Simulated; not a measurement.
# Fe2TiSn, PBE +U with spin-orbit coupling: a self-consistent calculation at fixed positions

Program: an electronic-structure code (development build), plane waves with its own PAW datasets. The cell matches entry 1522218 of the Crystallography Open Database, at 0.973 times its volume per atom.

## Input

Lengths are in Å, energies in eV and positions fractional. Keys for the starting density, mixing and convergence are left out.

```yaml
crystal:
  lattice:
    - [0.0, 3.009215, 3.009215]
    - [3.009215, 0.0, 3.009215]
    - [3.009215, 3.009215, 0.0]
  atoms:
    - { symbol: Fe, position: [0.25, 0.25, 0.25] }
    - { symbol: Fe, position: [0.75, 0.75, 0.75] }
    - { symbol: Ti, position: [0.5, 0.5, 0.5] }
    - { symbol: Sn, position: [0.0, 0.0, 0.0] }
kpoints:
  mp_grid: { grid: [5, 5, 5], shift: [0.0, 0.0, 0.0] }
magnetization:
  noncollinear: true
  spin_orbit: true
scf:
  occupations: { method: fermi_dirac }
hamiltonian:
  pseudopotentials: { kind: paw_fr }
  xc: pbe
  hubbard:
    projectors: all-electron-ortho-atomic
    sites: [{ species: Fe, l: d, u: 3.13, j: 0.36 }]
basis:
  ecutwfc: 420
```

## Result

- Free energy: -17483.4486 eV per cell, -4370.8622 eV per atom (its zero depends on the PAW datasets)
- Energy extrapolated to zero smearing: -17483.4457 eV per cell
- Valence electrons: 58
- k-points at the start of the run: 10
- Spin: spinor wavefunctions, with every site's spin moment under 0.01 μB

Electrons near each atom are the smooth valence density's integral over a sphere (radii in Å: Fe 1.40, Ti 1.40, Sn 1.40). The spheres may overlap, only waves up to 11 Å⁻¹ are summed, and the values aren't ionic charges.

| Atom | Electrons |
|---|---|
| Fe 1 | 16.04 |
| Fe 2 | 16.04 |
| Ti 3 | 11.17 |
| Sn 4 | 12.73 |

Eigenvalues of the Hubbard occupation matrices (spin and orbital together):

- Fe 1 3d: 0.52 0.52 0.52 0.52 0.84 0.84 0.85 0.85 0.85 0.85
- Fe 2 3d: 0.52 0.52 0.52 0.52 0.84 0.84 0.85 0.85 0.85 0.85

Long-wave Fourier components of the smooth valence density, as its integral over the cell times exp(-iG·r), in electrons:

| h k l | d, Å | Re | Im |
|---|---|---|---|
| 0 0 1 | 3.475 | 1.05 | 0.00 |
| 0 1 0 | 3.475 | 1.05 | 0.00 |
| 1 0 0 | 3.475 | 1.05 | 0.00 |
| 1 1 1 | 3.475 | 1.05 | 0.00 |
| 0 1 1 | 3.009 | -7.59 | 0.00 |
| 1 0 1 | 3.009 | -7.59 | 0.00 |
| 1 1 0 | 3.009 | -7.59 | 0.00 |
| 1 2 1 | 2.128 | 28.6 | 0.00 |
| 2 1 1 | 2.128 | 28.6 | 0.00 |
| 0 1 -1 | 2.128 | 28.6 | 0.00 |
| 1 0 -1 | 2.128 | 28.6 | 0.00 |
| 1 1 2 | 2.128 | 28.6 | 0.00 |
| 1 -1 0 | 2.128 | 28.6 | 0.00 |
| 1 1 -1 | 1.815 | 0.37 | 0.00 |

A later search on this cell and these settings reached a lower state, so the state above isn't the ground state.
